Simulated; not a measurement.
# Eu2Si2Cs2S8, LDA: a self-consistent calculation at fixed positions

Program: an electronic-structure code (development build), plane waves with its own PAW datasets. The cell is a known structure type with other elements put in, at an estimated volume. It was generated, and needn't be a real material.

## Input

Lengths are in Å, energies in eV and positions fractional. Keys for the starting density, mixing and convergence are left out.

```yaml
crystal:
  lattice:
    - [6.535724, 0.0, 0.0]
    - [0.0, 6.694387, 0.0]
    - [-2.667645, 0.0, 8.293809]
  atoms:
    - { symbol: Eu, position: [0.27007, 0.21137, 0.44926] }
    - { symbol: Eu, position: [0.72993, 0.71137, 0.55074] }
    - { symbol: Si, position: [0.7165, 0.1785, 0.32] }
    - { symbol: Si, position: [0.2835, 0.6785, 0.68] }
    - { symbol: Cs, position: [0.2251, 0.1914, 0.934] }
    - { symbol: Cs, position: [0.7749, 0.6914, 0.066] }
    - { symbol: S, position: [0.4811, 0.9418, 0.7095] }
    - { symbol: S, position: [0.5189, 0.4418, 0.2905] }
    - { symbol: S, position: [0.5205, 0.4424, 0.7267] }
    - { symbol: S, position: [0.4795, 0.9424, 0.2733] }
    - { symbol: S, position: [0.9116, 0.1777, 0.1645] }
    - { symbol: S, position: [0.0884, 0.6777, 0.8355] }
    - { symbol: S, position: [0.0858, 0.6324, 0.4343] }
    - { symbol: S, position: [0.9142, 0.1324, 0.5657] }
kpoints:
  mp_grid: { grid: [3, 3, 2], shift: [0.5, 0.0, 0.5] }
magnetization:
  spin_polarized: false
scf:
  occupations: { method: fermi_dirac, width: 0.0177 }
  lower_state_search: "off"
hamiltonian:
  pseudopotentials: { kind: paw }
  xc: lda
basis:
  ecutwfc: 420
```

## Result

- Free energy: -36320.5011 eV per cell, -2594.3215 eV per atom (its zero depends on the PAW datasets)
- Energy extrapolated to zero smearing: -36320.4085 eV per cell
- Valence electrons: 108
- k-points at the start of the run: 6
- Spin: not polarised

Electrons near each atom are the smooth valence density's integral over a sphere (radii in Å: Eu 1.40, Si 1.40, Cs 1.40, S 1.32). The spheres may overlap, only waves up to 11 Å⁻¹ are summed, and the values aren't ionic charges.

| Atom | Electrons |
|---|---|
| Eu 1 | 14.67 |
| Eu 2 | 14.67 |
| Si 3 | 4.04 |
| Si 4 | 4.04 |
| Cs 5 | 6.70 |
| Cs 6 | 6.70 |
| S 7 | 5.39 |
| S 8 | 5.39 |
| S 9 | 5.37 |
| S 10 | 5.37 |
| S 11 | 5.38 |
| S 12 | 5.38 |
| S 13 | 5.36 |
| S 14 | 5.36 |

Long-wave Fourier components of the smooth valence density, as its integral over the cell times exp(-iG·r), in electrons:

| h k l | d, Å | Re | Im |
|---|---|---|---|
| 0 0 1 | 8.294 | -26.8 | 0.00 |
| 1 0 0 | 6.222 | -5.46 | 0.00 |
| 1 0 -1 | 5.923 | 2.48 | 0.00 |
| 0 1 1 | 5.209 | -12.2 | -3.48 |
| 0 1 -1 | 5.209 | 12.2 | 3.48 |
| 1 1 0 | 4.557 | -22.5 | -5.07 |
| 1 -1 0 | 4.557 | 22.5 | -5.07 |
| 1 1 -1 | 4.436 | 12.6 | 0.00 |
| 1 -1 -1 | 4.436 | -12.6 | 0.00 |
| 1 0 1 | 4.375 | 7.18 | 0.00 |
| 0 0 2 | 4.147 | 10.7 | 0.00 |
| 1 0 -2 | 4.074 | -10.1 | 0.00 |
| 1 1 1 | 3.662 | 10.5 | 0.85 |
| 1 -1 1 | 3.662 | -10.5 | 0.85 |

This state isn't known to be the ground state.
